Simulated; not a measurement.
# As2I2Ca4Sr2H2Br2, PBE: a self-consistent calculation at fixed positions

Program: an electronic-structure code (development build), plane waves with its own PAW datasets. The cell is a stack of two films. It was generated, and needn't be a real material.

## Input

Lengths are in Å, energies in eV and positions fractional. Keys for the starting density, mixing and convergence are left out.

```yaml
crystal:
  lattice:
    - [4.341622, 0.008581, 0.077463]
    - [-0.015022, -7.446963, 0.108101]
    - [0.220067, -0.175462, 12.162501]
  atoms:
    - { symbol: As, position: [0.936686, 0.646298, 0.242741] }
    - { symbol: As, position: [0.44707, 0.805764, 0.55459] }
    - { symbol: I, position: [0.444423, 0.148045, 0.239298] }
    - { symbol: I, position: [0.928916, 0.298616, 0.546892] }
    - { symbol: Ca, position: [0.435202, 0.771617, 0.095964] }
    - { symbol: Ca, position: [0.919423, 0.924066, 0.407609] }
    - { symbol: Ca, position: [0.949305, 0.372175, 0.074415] }
    - { symbol: Ca, position: [0.458726, 0.527081, 0.377424] }
    - { symbol: Sr, position: [0.228324, 0.355739, 0.714928] }
    - { symbol: Sr, position: [0.742368, 0.038571, 0.879947] }
    - { symbol: H, position: [0.725707, 0.200535, 0.721247] }
    - { symbol: H, position: [0.231691, 0.190237, 0.867574] }
    - { symbol: Br, position: [0.206432, 0.881706, 0.711297] }
    - { symbol: Br, position: [0.736724, 0.524746, 0.873942] }
kpoints:
  mp_grid: { grid: [4, 3, 2], shift: [0.0, 0.0, 0.5] }
magnetization:
  spin_polarized: false
scf:
  occupations: { method: fermi_dirac }
  lower_state_search: "off"
hamiltonian:
  pseudopotentials: { kind: paw }
  xc: pbe
basis:
  ecutwfc: 420
```

## Result

- Free energy: -44701.7361 eV per cell, -3192.9812 eV per atom (its zero depends on the PAW datasets)
- Energy extrapolated to zero smearing: -44701.6503 eV per cell
- Valence electrons: 140
- k-points at the start of the run: 12
- Spin: not polarised

Electrons near each atom are the smooth valence density's integral over a sphere (radii in Å: As 1.40, I 1.40, Ca 1.40, Sr 1.40, H 0.66, Br 1.40). The spheres may overlap, only waves up to 11 Å⁻¹ are summed, and the values aren't ionic charges.

| Atom | Electrons |
|---|---|
| As 1 | 14.19 |
| As 2 | 14.20 |
| I 3 | 15.14 |
| I 4 | 15.31 |
| Ca 5 | 8.40 |
| Ca 6 | 8.44 |
| Ca 7 | 8.40 |
| Ca 8 | 8.46 |
| Sr 9 | 8.26 |
| Sr 10 | 8.06 |
| H 11 | 0.67 |
| H 12 | 0.66 |
| Br 13 | 6.23 |
| Br 14 | 6.10 |

Long-wave Fourier components of the smooth valence density, as its integral over the cell times exp(-iG·r), in electrons:

| h k l | d, Å | Re | Im |
|---|---|---|---|
| 0 0 1 | 12.153 | -17.9 | -14.3 |
| 0 1 0 | 7.445 | -2.75 | -0.39 |
| 0 1 1 | 6.432 | 6.28 | 2.14 |
| 0 1 -1 | 6.268 | -11.2 | -6.87 |
| 0 0 2 | 6.076 | -6.73 | -10.3 |
| 0 1 2 | 4.776 | -0.93 | 6.16 |
| 0 1 -2 | 4.642 | 1.56 | -0.35 |
| 1 0 0 | 4.340 | 0.45 | 3.24 |
| 1 0 1 | 4.134 | 1.60 | 9.39 |
| 0 0 3 | 4.051 | -14.0 | 18.2 |
| 1 0 -1 | 4.041 | -3.49 | 2.02 |
| 1 -1 0 | 3.757 | -16.9 | 8.75 |
| 1 1 0 | 3.741 | -10.4 | -14.5 |
| 0 2 0 | 3.722 | -15.1 | 7.49 |

This state isn't known to be the ground state.
